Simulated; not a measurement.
# Rh4Sn4, PBE: a self-consistent calculation at fixed positions

Program: an electronic-structure code (development build), plane waves with its own PAW datasets. The cell is a known structure type with other elements put in, at an estimated volume. It was generated, and needn't be a real material.

## Input

Lengths are in Å, energies in eV and positions fractional. Keys for the starting density, mixing and convergence are left out.

```yaml
crystal:
  lattice:
    - [7.06475, 0.0, 0.0]
    - [0.0, 6.214363, 0.0]
    - [0.0, 0.0, 3.543277]
  atoms:
    - { symbol: Rh, position: [0.202, 0.007, 0.25] }
    - { symbol: Rh, position: [0.798, 0.993, 0.75] }
    - { symbol: Rh, position: [0.702, 0.493, 0.75] }
    - { symbol: Rh, position: [0.298, 0.507, 0.25] }
    - { symbol: Sn, position: [0.564, 0.191, 0.25] }
    - { symbol: Sn, position: [0.436, 0.809, 0.75] }
    - { symbol: Sn, position: [0.064, 0.309, 0.75] }
    - { symbol: Sn, position: [0.936, 0.691, 0.25] }
kpoints:
  mp_grid: { grid: [3, 3, 5], shift: [0.0, 0.5, 0.5] }
magnetization:
  spin_polarized: false
scf:
  occupations: { method: fermi_dirac }
  lower_state_search: "off"
hamiltonian:
  pseudopotentials: { kind: paw }
  xc: pbe
basis:
  ecutwfc: 420
```

## Result

- Free energy: -49711.6349 eV per cell, -6213.9544 eV per atom (its zero depends on the PAW datasets)
- Energy extrapolated to zero smearing: -49711.5574 eV per cell
- Valence electrons: 124
- k-points at the start of the run: 12
- Spin: not polarised

Electrons near each atom are the smooth valence density's integral over a sphere (radii in Å: Rh 1.40, Sn 1.40). The spheres may overlap, only waves up to 11 Å⁻¹ are summed, and the values aren't ionic charges.

| Atom | Electrons |
|---|---|
| Rh 1 | 16.22 |
| Rh 2 | 16.22 |
| Rh 3 | 16.22 |
| Rh 4 | 16.22 |
| Sn 5 | 12.35 |
| Sn 6 | 12.35 |
| Sn 7 | 12.35 |
| Sn 8 | 12.35 |

Long-wave Fourier components of the smooth valence density, as the integral over the cell of the density times exp(-iG·r), in electrons:

| h k l | d, Å | Re | Im |
|---|---|---|---|
| 1 1 0 | 4.666 | 2.10 | 0.00 |
| 1 -1 0 | 4.666 | 2.10 | 0.00 |
| 2 0 0 | 3.532 | -14.4 | 0.00 |
| 1 0 1 | 3.167 | -29.4 | 0.00 |
| 1 0 -1 | 3.167 | 29.4 | 0.00 |
| 0 2 0 | 3.107 | 19.3 | 0.00 |
| 2 1 0 | 3.071 | -23.2 | 0.00 |
| 2 -1 0 | 3.071 | 23.2 | 0.00 |
| 1 2 0 | 2.844 | 4.79 | 0.00 |
| 1 -2 0 | 2.844 | -4.79 | 0.00 |
| 1 1 1 | 2.822 | 25.9 | 0.00 |
| 1 1 -1 | 2.822 | -25.9 | 0.00 |
| 1 -1 1 | 2.822 | -25.9 | 0.00 |
| 1 -1 -1 | 2.822 | 25.9 | 0.00 |

This state isn't known to be the ground state.
